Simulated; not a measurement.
# S8Pd4, a composed functional: a self-consistent calculation at fixed positions

Program: an electronic-structure code (development build), plane waves with its own PAW datasets. The cell matches entry 2310589 of the Crystallography Open Database, at 0.967 times its volume per atom.

## Input

Lengths are in Å, energies in eV and positions fractional. Keys for the starting density, mixing and convergence are left out.

```yaml
crystal:
  lattice:
    - [5.39861627, 0.0, 0.0]
    - [0.0, 5.47870564, 0.0]
    - [0.0, 0.0, 7.44633318]
  atoms:
    - { symbol: S, position: [0.107, 0.112, 0.425] }
    - { symbol: S, position: [0.393, 0.888, 0.925] }
    - { symbol: S, position: [0.607, 0.388, 0.575] }
    - { symbol: S, position: [0.893, 0.612, 0.075] }
    - { symbol: S, position: [0.893, 0.888, 0.575] }
    - { symbol: S, position: [0.607, 0.112, 0.075] }
    - { symbol: S, position: [0.393, 0.612, 0.425] }
    - { symbol: S, position: [0.107, 0.388, 0.925] }
    - { symbol: Pd, position: [0.0, 0.0, 0.0] }
    - { symbol: Pd, position: [0.5, 0.0, 0.5] }
    - { symbol: Pd, position: [0.5, 0.5, 0.0] }
    - { symbol: Pd, position: [0.0, 0.5, 0.5] }
kpoints:
  mp_grid: { grid: [4, 4, 3], shift: [0.5, 0.0, 0.5] }
magnetization:
  spin_polarized: false
scf:
  occupations: { method: gaussian, width: 0.0635 }
  lower_state_search: "off"
hamiltonian:
  pseudopotentials: { kind: paw }
  xc: { exchange: r2scan, correlation: pbe }
basis:
  ecutwfc: 500
```

## Result

- Free energy: -35191.8108 eV per cell, -2932.6509 eV per atom (its zero depends on the PAW datasets)
- Energy extrapolated to zero smearing: -35191.8108 eV per cell
- Valence electrons: 120
- k-points at the start of the run: 12
- Spin: not polarised

Electrons near each atom are the smooth valence density's integral over a sphere (radii in Å: S 1.32, Pd 1.40). The spheres may overlap, only waves up to 11 Å⁻¹ are summed, and the values aren't ionic charges.

| Atom | Electrons |
|---|---|
| S 1 | 5.70 |
| S 2 | 5.70 |
| S 3 | 5.70 |
| S 4 | 5.70 |
| S 5 | 5.70 |
| S 6 | 5.70 |
| S 7 | 5.70 |
| S 8 | 5.70 |
| Pd 9 | 17.70 |
| Pd 10 | 17.70 |
| Pd 11 | 17.70 |
| Pd 12 | 17.70 |

Long-wave Fourier components of the smooth valence density, as its integral over the cell times exp(-iG·r), in electrons:

| h k l | d, Å | Re | Im |
|---|---|---|---|
| 0 0 2 | 3.723 | 69.2 | 0.00 |
| 1 1 1 | 3.417 | 37.9 | 0.00 |
| 1 1 -1 | 3.417 | 37.9 | 0.00 |
| 1 -1 1 | 3.417 | 37.9 | 0.00 |
| 1 -1 -1 | 3.417 | 37.9 | 0.00 |
| 1 0 2 | 3.065 | 10.3 | 0.00 |
| 1 0 -2 | 3.065 | -10.3 | 0.00 |
| 0 2 0 | 2.739 | 46.3 | 0.00 |
| 2 0 0 | 2.699 | 46.6 | 0.00 |
| 1 1 2 | 2.675 | 6.74 | 0.00 |
| 1 1 -2 | 2.675 | -6.74 | 0.00 |
| 1 -1 2 | 2.675 | -6.74 | 0.00 |
| 1 -1 -2 | 2.675 | 6.74 | 0.00 |
| 0 2 1 | 2.571 | -6.93 | 0.00 |

This state isn't known to be the ground state.
